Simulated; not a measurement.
# Mn4Ge2O8, r2SCAN: a self-consistent calculation at fixed positions

Program: an electronic-structure code (development build), plane waves with its own PAW datasets. The cell is strained, with displaced atoms. It was generated, and needn't be a real material.

## Input

Lengths are in Å, energies in eV and positions fractional. Keys for the starting density, mixing and convergence are left out.

```yaml
crystal:
  lattice:
    - [5.310836, 0.0091, -0.059038]
    - [0.016038, 9.432394, 0.052082]
    - [-0.033143, 0.016589, 2.979124]
  atoms:
    - { symbol: Mn, position: [0.093095, 0.333788, 0.599539] }
    - { symbol: Mn, position: [0.932242, 0.659835, 0.462576] }
    - { symbol: Mn, position: [0.556924, 0.164718, 0.455302] }
    - { symbol: Mn, position: [0.45273, 0.856443, 0.450125] }
    - { symbol: Ge, position: [0.028503, 0.001581, 0.025094] }
    - { symbol: Ge, position: [0.473554, 0.479584, 0.998361] }
    - { symbol: O, position: [0.201216, 0.047924, 0.426322] }
    - { symbol: O, position: [0.749778, 0.976602, 0.477347] }
    - { symbol: O, position: [0.703536, 0.444753, 0.433133] }
    - { symbol: O, position: [0.25256, 0.546238, 0.514239] }
    - { symbol: O, position: [0.377936, 0.318843, 0.902581] }
    - { symbol: O, position: [0.634514, 0.671907, 0.992685] }
    - { symbol: O, position: [0.844973, 0.184332, 0.973521] }
    - { symbol: O, position: [0.182057, 0.831151, 0.971895] }
kpoints:
  mp_grid: { grid: [4, 2, 6], shift: [0.5, 0.0, 0.0] }
magnetization:
  spin_polarized: false
scf:
  occupations: { method: fermi_dirac, width: 0.0224 }
  lower_state_search: "off"
hamiltonian:
  pseudopotentials: { kind: paw }
  xc: r2scan
basis:
  ecutwfc: 500
```

## Result

- Free energy: -28756.7999 eV per cell, -2054.0571 eV per atom (its zero depends on the PAW datasets)
- Energy extrapolated to zero smearing: -28756.7855 eV per cell
- Valence electrons: 136
- k-points at the start of the run: 24
- Spin: not polarised

Electrons near each atom are the smooth valence density's integral over a sphere (radii in Å: Mn 1.40, Ge 1.40, O 0.95). The spheres may overlap, only waves up to 11 Å⁻¹ are summed, and the values aren't ionic charges.

| Atom | Electrons |
|---|---|
| Mn 1 | 14.78 |
| Mn 2 | 14.18 |
| Mn 3 | 14.36 |
| Mn 4 | 14.48 |
| Ge 5 | 14.97 |
| Ge 6 | 14.84 |
| O 7 | 6.02 |
| O 8 | 5.72 |
| O 9 | 5.75 |
| O 10 | 5.74 |
| O 11 | 6.00 |
| O 12 | 5.61 |
| O 13 | 5.65 |
| O 14 | 5.73 |

Long-wave Fourier components of the smooth valence density, as the integral over the cell of the density times exp(-iG·r), in electrons:

| h k l | d, Å | Re | Im |
|---|---|---|---|
| 0 1 0 | 9.432 | 1.64 | -4.78 |
| 1 0 0 | 5.310 | -4.23 | -5.16 |
| 0 2 0 | 4.716 | 7.45 | 2.69 |
| 1 1 0 | 4.634 | 4.67 | 2.39 |
| 1 -1 0 | 4.620 | 7.79 | -1.81 |
| 1 2 0 | 3.532 | 19.5 | -10.4 |
| 1 -2 0 | 3.520 | -19.3 | 3.70 |
| 0 3 0 | 3.144 | 3.47 | 1.40 |
| 0 0 1 | 2.978 | -19.2 | -3.55 |
| 0 1 1 | 2.849 | 6.55 | -8.83 |
| 0 1 -1 | 2.831 | -9.27 | 7.64 |
| 1 3 0 | 2.710 | 44.9 | 1.00 |
| 1 -3 0 | 2.701 | 41.4 | -0.38 |
| 2 0 0 | 2.655 | 22.4 | -6.59 |

This state isn't known to be the ground state. Spin polarisation was switched off, and a magnetic state may lie much lower.
